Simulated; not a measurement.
# HSnGaCa, revPBE: a self-consistent calculation at fixed positions

Program: an electronic-structure code (development build), plane waves with its own PAW datasets. The cell is a slab in vacuum. It was generated, and needn't be a real material.

## Input

Lengths are in Å, energies in eV and positions fractional. Keys for the starting density, mixing and convergence are left out.

```yaml
crystal:
  lattice:
    - [4.421356, 0.0, 0.0]
    - [2.17067, -3.875451, 0.0]
    - [0.0, 0.0, 20.2705012]
  atoms:
    - { symbol: H, position: [0.661108, 0.674196, 0.41932856] }
    - { symbol: Sn, position: [0.329387, 0.339934, 0.54010241] }
    - { symbol: Ga, position: [0.658401, 0.679176, 0.58067144] }
    - { symbol: Ca, position: [0.996401, 0.990381, 0.42906669] }
kpoints:
  mp_grid: { grid: [5, 5, 1], shift: [0.0, 0.5, 0.0] }
magnetization:
  spin_polarized: false
scf:
  occupations: { method: fermi_dirac }
  lower_state_search: "off"
hamiltonian:
  pseudopotentials: { kind: paw }
  xc: revpbe
efield:
  axis: 3
  dipole_correction: true
basis:
  ecutwfc: 420
```

## Result

- Free energy: -11653.1862 eV per cell, -2913.2966 eV per atom (its zero depends on the PAW datasets)
- Energy extrapolated to zero smearing: -11653.1619 eV per cell
- Valence electrons: 38
- k-points at the start of the run: 13
- Spin: not polarised

Electrons near each atom are the smooth valence density's integral over a sphere (radii in Å: H 0.66, Sn 1.40, Ga 1.40, Ca 1.40). The spheres may overlap, only waves up to 11 Å⁻¹ are summed, and the values aren't ionic charges.

| Atom | Electrons |
|---|---|
| H 1 | 0.59 |
| Sn 2 | 12.31 |
| Ga 3 | 11.85 |
| Ca 4 | 8.29 |

Long-wave Fourier components of the smooth valence density, as the integral over the cell of the density times exp(-iG·r), in electrons:

| h k l | d, Å | Re | Im |
|---|---|---|---|
| 0 0 1 | 20.270 | -34.4 | 5.03 |
| 0 0 2 | 10.135 | 24.6 | -8.97 |
| 0 0 3 | 6.757 | -11.8 | 11.1 |
| 0 0 4 | 5.068 | -0.84 | -11.1 |
| 0 0 5 | 4.054 | 10.4 | 9.57 |
| 0 1 0 | 3.876 | -3.51 | 2.08 |
| 1 0 0 | 3.857 | -4.18 | 0.81 |
| 1 1 0 | 3.823 | -4.03 | -0.31 |
| 0 1 1 | 3.807 | 1.60 | -7.01 |
| 0 1 -1 | 3.807 | 5.07 | 4.88 |
| 1 0 1 | 3.789 | 2.40 | -6.25 |
| 1 0 -1 | 3.789 | 5.34 | 6.40 |
| 1 1 1 | 3.757 | 5.58 | -6.72 |
| 1 1 -1 | 3.757 | 1.91 | 5.69 |

This state isn't known to be the ground state.
